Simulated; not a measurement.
# Pd4Sb4Se4, r2SCAN: a self-consistent calculation at fixed positions

Program: an electronic-structure code (development build), plane waves with its own PAW datasets. The cell is a known structure type with other elements put in, then strained and with its atoms displaced. It was generated, and needn't be a real material.

## Input

Lengths are in Å, energies in eV and positions fractional. Keys for the starting density, mixing and convergence are left out.

```yaml
crystal:
  lattice:
    - [5.983455, -0.003435, 0.013053]
    - [-0.003435, 5.981594, -0.010995]
    - [0.013053, -0.010995, 5.973539]
  atoms:
    - { symbol: Pd, position: [0.001938, 0.259022, 0.001458] }
    - { symbol: Pd, position: [0.012813, 0.743938, 0.493635] }
    - { symbol: Pd, position: [0.512538, 0.25964, 0.492163] }
    - { symbol: Pd, position: [0.495455, 0.744317, 0.000439] }
    - { symbol: Sb, position: [0.390699, 0.637634, 0.384469] }
    - { symbol: Sb, position: [0.615203, 0.363841, 0.880424] }
    - { symbol: Sb, position: [0.128974, 0.623062, 0.872675] }
    - { symbol: Sb, position: [0.877741, 0.372991, 0.381091] }
    - { symbol: Se, position: [0.604884, 0.867098, 0.629882] }
    - { symbol: Se, position: [0.364126, 0.119006, 0.112803] }
    - { symbol: Se, position: [0.869954, 0.889854, 0.13036] }
    - { symbol: Se, position: [0.139604, 0.137648, 0.621153] }
kpoints:
  mp_grid: { grid: [3, 3, 3], shift: [0.0, 0.0, 0.5] }
magnetization:
  spin_polarized: false
scf:
  occupations: { method: gaussian, width: 0.0891 }
  lower_state_search: "off"
hamiltonian:
  pseudopotentials: { kind: paw }
  xc: r2scan
basis:
  ecutwfc: 500
```

## Result

- Free energy: -75852.4125 eV per cell, -6321.0344 eV per atom (its zero depends on the PAW datasets)
- Energy extrapolated to zero smearing: -75852.4011 eV per cell
- Valence electrons: 196
- k-points at the start of the run: 14
- Spin: not polarised

Electrons near each atom are the smooth valence density's integral over a sphere (radii in Å: Pd 1.40, Sb 1.40, Se 1.40). The spheres may overlap, only waves up to 11 Å⁻¹ are summed, and the values aren't ionic charges.

| Atom | Electrons |
|---|---|
| Pd 1 | 17.92 |
| Pd 2 | 17.83 |
| Pd 3 | 17.92 |
| Pd 4 | 17.95 |
| Sb 5 | 13.56 |
| Sb 6 | 13.42 |
| Sb 7 | 13.43 |
| Sb 8 | 13.51 |
| Se 9 | 15.39 |
| Se 10 | 15.35 |
| Se 11 | 15.26 |
| Se 12 | 15.30 |

Long-wave Fourier components of the smooth valence density, as the integral over the cell of the density times exp(-iG·r), in electrons:

| h k l | d, Å | Re | Im |
|---|---|---|---|
| 1 0 0 | 5.983 | -3.19 | -3.28 |
| 0 1 0 | 5.982 | 2.54 | -0.97 |
| 0 0 1 | 5.973 | -0.21 | -0.37 |
| 1 0 1 | 4.237 | 3.39 | -2.92 |
| 0 1 -1 | 4.234 | 2.03 | 0.18 |
| 1 -1 0 | 4.233 | 0.53 | 2.25 |
| 1 1 0 | 4.228 | -2.37 | -4.03 |
| 0 1 1 | 4.219 | 2.52 | -3.55 |
| 1 0 -1 | 4.218 | -2.52 | 2.18 |
| 1 -1 1 | 3.463 | -1.06 | 19.2 |
| 1 1 1 | 3.452 | 1.16 | -20.5 |
| 1 1 -1 | 3.450 | -3.92 | -15.5 |
| 1 -1 -1 | 3.444 | 4.65 | 22.7 |
| 2 0 0 | 2.992 | 47.5 | -3.01 |

This state isn't known to be the ground state.
